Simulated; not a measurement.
# SrAs2Au4, PBE: a self-consistent calculation at fixed positions

Program: an electronic-structure code (development build), plane waves with its own PAW datasets. The cell is a known structure type with other elements put in, then strained and with its atoms displaced. It was generated, and needn't be a real material.

## Input

Lengths are in Å, energies in eV and positions fractional. Keys for the starting density, mixing and convergence are left out.

```yaml
crystal:
  lattice:
    - [2.150317, 3.723129, 0.003338]
    - [-2.147555, 3.721534, 0.003245]
    - [-0.000747, -2.474486, 7.984182]
  atoms:
    - { symbol: Sr, position: [0.024978, 0.040508, 0.970498] }
    - { symbol: As, position: [0.246882, 0.272871, 0.740928] }
    - { symbol: As, position: [0.750942, 0.747638, 0.292456] }
    - { symbol: Au, position: [0.101677, 0.213437, 0.485362] }
    - { symbol: Au, position: [0.913974, 0.790272, 0.553255] }
    - { symbol: Au, position: [0.393403, 0.484365, 0.325266] }
    - { symbol: Au, position: [0.555701, 0.611474, 0.680326] }
kpoints:
  mp_grid: { grid: [5, 5, 3], shift: [0.5, 0.5, 0.5] }
magnetization:
  spin_polarized: false
scf:
  occupations: { method: fermi_dirac }
  lower_state_search: "off"
hamiltonian:
  pseudopotentials: { kind: paw }
  xc: pbe
basis:
  ecutwfc: 420
```

## Result

- Free energy: -65845.7095 eV per cell, -9406.5299 eV per atom (its zero depends on the PAW datasets)
- Energy extrapolated to zero smearing: -65845.6821 eV per cell
- Valence electrons: 116
- k-points at the start of the run: 38
- Spin: not polarised

Electrons near each atom are the smooth valence density's integral over a sphere (radii in Å: Sr 1.40, As 1.40, Au 1.40). The spheres may overlap, only waves up to 11 Å⁻¹ are summed, and the values aren't ionic charges.

| Atom | Electrons |
|---|---|
| Sr 1 | 8.07 |
| As 2 | 15.20 |
| As 3 | 15.00 |
| Au 4 | 19.04 |
| Au 5 | 19.14 |
| Au 6 | 18.23 |
| Au 7 | 18.38 |

Long-wave Fourier components of the smooth valence density, as its integral over the cell times exp(-iG·r), in electrons:

| h k l | d, Å | Re | Im |
|---|---|---|---|
| 0 0 1 | 7.986 | -45.6 | 6.51 |
| 0 0 2 | 3.993 | -8.55 | 1.28 |
| 1 0 0 | 3.680 | 4.96 | -5.82 |
| 0 1 0 | 3.677 | -13.8 | 6.02 |
| 1 1 -1 | 3.677 | -2.24 | 1.20 |
| 1 1 0 | 3.557 | -9.97 | -2.66 |
| 1 0 -1 | 3.555 | -13.5 | -1.83 |
| 0 1 -1 | 3.553 | 1.90 | -8.95 |
| 1 0 1 | 3.163 | 1.58 | 1.79 |
| 0 1 1 | 3.162 | 16.0 | -2.85 |
| 1 1 -2 | 3.159 | 11.6 | -4.25 |
| 1 1 1 | 2.942 | 19.3 | -3.50 |
| 1 0 -2 | 2.939 | 25.1 | 2.03 |
| 0 1 -2 | 2.938 | 12.9 | -4.05 |

This state isn't known to be the ground state.
